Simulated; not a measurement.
# Rb2AgSTa, r2SCAN: a self-consistent calculation at fixed positions

Program: an electronic-structure code (development build), plane waves with its own PAW datasets. The system is an isolated atom, molecule or cluster in a periodic box.

## Input

Lengths are in Å, energies in eV and positions fractional. Keys for the starting density, mixing and convergence are left out.

```yaml
crystal:
  lattice:
    - [13.934608, 0.0, 0.0]
    - [0.0, 13.247771, 0.0]
    - [0.0, 0.0, 14.051871]
  atoms:
    - { symbol: Rb, position: [0.653340986, 0.598954033, 0.592115109] }
    - { symbol: Ag, position: [0.363864995, 0.364631719, 0.656233858] }
    - { symbol: S, position: [0.449321804, 0.476006517, 0.535671231] }
    - { symbol: Ta, position: [0.346659014, 0.577873761, 0.600442118] }
    - { symbol: Rb, position: [0.455566229, 0.635368281, 0.343766142] }
kpoints:
  mp_grid: { grid: [1, 1, 1], shift: [0.0, 0.0, 0.0] }
magnetization:
  spin_polarized: false
scf:
  occupations: { method: fermi_dirac, width: 0.0239 }
  lower_state_search: "off"
hamiltonian:
  pseudopotentials: { kind: paw }
  xc: r2scan
basis:
  ecutwfc: 500
```

## Result

- Free energy: -25003.0833 eV per cell, -5000.6167 eV per atom (its zero depends on the PAW datasets)
- Energy extrapolated to zero smearing: -25003.0823 eV per cell
- Valence electrons: 56
- k-points at the start of the run: 1
- Spin: not polarised

Electrons near each atom are the smooth valence density's integral over a sphere (radii in Å: Rb 1.40, Ag 1.40, S 1.32, Ta 1.40). The spheres may overlap, only waves up to 11 Å⁻¹ are summed, and the values aren't ionic charges.

| Atom | Electrons |
|---|---|
| Rb 1 | 7.43 |
| Ag 2 | 17.95 |
| S 3 | 5.49 |
| Ta 4 | 11.08 |
| Rb 5 | 7.43 |

Long-wave Fourier components of the smooth valence density, as its integral over the cell times exp(-iG·r), in electrons:

| h k l | d, Å | Re | Im |
|---|---|---|---|
| 0 0 1 | 14.052 | -38.2 | 22.0 |
| 1 0 0 | 13.935 | -38.0 | -21.9 |
| 0 1 0 | 13.248 | -41.4 | 2.10 |
| 1 0 1 | 9.895 | 38.4 | 1.68 |
| 1 0 -1 | 9.895 | 13.2 | 24.8 |
| 0 1 1 | 9.639 | 39.8 | -20.3 |
| 0 1 -1 | 9.639 | 18.4 | 13.1 |
| 1 1 0 | 9.601 | 19.8 | 13.9 |
| 1 -1 0 | 9.601 | 36.3 | 17.8 |
| 1 1 1 | 7.927 | -32.9 | -7.82 |
| 1 1 -1 | 7.927 | 2.34 | -7.57 |
| 1 -1 1 | 7.927 | -24.3 | 5.95 |
| 1 -1 -1 | 7.927 | -24.0 | -30.3 |
| 0 0 2 | 7.026 | 1.98 | -28.9 |

This state isn't known to be the ground state.
